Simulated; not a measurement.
# WPd2Se4, RPBE with spin-orbit coupling: a self-consistent calculation at fixed positions

Program: an electronic-structure code (development build), plane waves with its own PAW datasets. The cell is a known structure type with other elements put in, at an estimated volume. It was generated, and needn't be a real material.

## Input

Lengths are in Å, energies in eV and positions fractional. Keys for the starting density, mixing and convergence are left out.

```yaml
crystal:
  lattice:
    - [0.0, 5.796148, 0.0]
    - [5.796148, 0.0, 0.0]
    - [2.898074, 2.898074, -5.359724]
  atoms:
    - { symbol: W, position: [0.0, 0.0, 0.0], spin: 1, spin_axis: [0.42952, 0.42952, -0.79437] }
    - { symbol: Pd, position: [0.0, 0.5, 0.0], spin: 1, spin_axis: [0.42952, 0.42952, -0.79437] }
    - { symbol: Pd, position: [0.5, 0.0, 0.0], spin: 1, spin_axis: [0.42952, 0.42952, -0.79437] }
    - { symbol: Se, position: [0.357, 0.357, 0.7622] }
    - { symbol: Se, position: [0.643, 0.1192, 0.2378] }
    - { symbol: Se, position: [0.8808, 0.8808, 0.7622] }
    - { symbol: Se, position: [0.1192, 0.643, 0.2378] }
kpoints:
  mp_grid: { grid: [4, 4, 4], shift: [0.0, 0.0, 0.0] }
magnetization:
  noncollinear: true
  spin_orbit: true
scf:
  occupations: { method: fermi_dirac }
hamiltonian:
  pseudopotentials: { kind: paw_fr }
  xc: rpbe
basis:
  ecutwfc: 420
```

## Result

- Free energy: -46290.2485 eV per cell, -6612.8926 eV per atom (its zero depends on the PAW datasets)
- Energy extrapolated to zero smearing: -46290.1511 eV per cell
- Valence electrons: 114
- k-points at the start of the run: 36
- Spin: spinor wavefunctions, with every site's spin moment under 0.01 μB

Electrons near each atom are the smooth valence density's integral over a sphere (radii in Å: W 1.40, Pd 1.40, Se 1.40). The spheres may overlap, only waves up to 11 Å⁻¹ are summed, and the values aren't ionic charges.

| Atom | Electrons |
|---|---|
| W 1 | 12.83 |
| Pd 2 | 17.55 |
| Pd 3 | 17.55 |
| Se 4 | 15.28 |
| Se 5 | 15.28 |
| Se 6 | 15.28 |
| Se 7 | 15.28 |

Long-wave Fourier components of the smooth valence density, as its integral over the cell times exp(-iG·r), in electrons:

| h k l | d, Å | Re | Im |
|---|---|---|---|
| 0 0 1 | 5.360 | 46.4 | 0.00 |
| 0 1 0 | 5.098 | 13.9 | 0.00 |
| 0 1 1 | 5.098 | 13.9 | 0.00 |
| 1 0 0 | 5.098 | 13.9 | 0.00 |
| 1 0 1 | 5.098 | 13.9 | 0.00 |
| 1 1 1 | 4.098 | -18.2 | 0.00 |
| 1 -1 0 | 4.098 | -18.2 | 0.00 |
| 1 1 0 | 3.256 | -16.7 | 45.2 |
| 1 1 2 | 3.256 | -16.7 | -45.2 |
| 1 -1 1 | 3.256 | -16.7 | 45.2 |
| 1 -1 -1 | 3.256 | -16.7 | -45.2 |
| 0 1 2 | 3.042 | 5.35 | 0.00 |
| 0 1 -1 | 3.042 | 5.35 | 0.00 |
| 1 0 2 | 3.042 | 5.35 | 0.00 |

This state isn't known to be the ground state.
